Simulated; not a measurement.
# Ta2S4Sn2, a composed functional: a self-consistent calculation at fixed positions

Program: an electronic-structure code (development build), plane waves with its own PAW datasets. The cell is strained, with displaced atoms. It was generated, and needn't be a real material.

## Input

Lengths are in Å, energies in eV and positions fractional. Keys for the starting density, mixing and convergence are left out.

```yaml
crystal:
  lattice:
    - [1.647006, 2.962388, 0.066088]
    - [-1.668271, 2.974665, 0.018287]
    - [0.252106, 0.25692, 18.080519]
  atoms:
    - { symbol: Ta, position: [0.327022, 0.318386, 0.242743] }
    - { symbol: Ta, position: [0.710141, 0.651186, 0.743522] }
    - { symbol: S, position: [0.988947, 0.009293, 0.161922] }
    - { symbol: S, position: [0.982066, 0.074391, 0.65183] }
    - { symbol: S, position: [0.024895, 0.96517, 0.333221] }
    - { symbol: S, position: [0.982346, 0.012832, 0.835978] }
    - { symbol: Sn, position: [0.986747, 0.948934, 0.001811] }
    - { symbol: Sn, position: [0.961275, 0.964984, 0.494091] }
kpoints:
  mp_grid: { grid: [6, 6, 1], shift: [0.5, 0.5, 0.0] }
magnetization:
  spin_polarized: false
scf:
  occupations: { method: fermi_dirac }
  lower_state_search: "off"
hamiltonian:
  pseudopotentials: { kind: paw }
  xc: { exchange: { rpw86: 0.24, pbe: 0.76 }, correlation: pbe }
basis:
  ecutwfc: 420
```

## Result

- Free energy: -35599.3381 eV per cell, -4449.9173 eV per atom (its zero depends on the PAW datasets)
- Energy extrapolated to zero smearing: -35599.2869 eV per cell
- Valence electrons: 78
- k-points at the start of the run: 18
- Spin: not polarised

Electrons near each atom are the smooth valence density's integral over a sphere (radii in Å: Ta 1.40, S 1.32, Sn 1.40). The spheres may overlap, only waves up to 11 Å⁻¹ are summed, and the values aren't ionic charges.

| Atom | Electrons |
|---|---|
| Ta 1 | 11.32 |
| Ta 2 | 11.15 |
| S 3 | 5.59 |
| S 4 | 5.45 |
| S 5 | 5.44 |
| S 6 | 5.39 |
| Sn 7 | 12.05 |
| Sn 8 | 12.05 |

Long-wave Fourier components of the smooth valence density, as the integral over the cell of the density times exp(-iG·r), in electrons:

| h k l | d, Å | Re | Im |
|---|---|---|---|
| 0 0 1 | 18.070 | -0.15 | -0.92 |
| 0 0 2 | 9.035 | -7.41 | -1.86 |
| 0 0 3 | 6.023 | -0.24 | -0.55 |
| 0 0 4 | 4.517 | 29.3 | 3.12 |
| 0 0 5 | 3.614 | 1.14 | -2.64 |
| 0 0 6 | 3.012 | 13.8 | -0.47 |
| 1 1 0 | 2.968 | 16.6 | 6.27 |
| 1 1 1 | 2.942 | 11.1 | -0.30 |
| 1 1 -1 | 2.915 | -10.6 | 1.27 |
| 0 1 0 | 2.903 | 18.4 | 2.58 |
| 1 0 0 | 2.884 | 20.6 | 3.35 |
| 0 1 -1 | 2.872 | 9.02 | 2.15 |
| 1 0 1 | 2.865 | -11.9 | -0.59 |
| 0 1 1 | 2.862 | -9.15 | -1.16 |

This state isn't known to be the ground state.
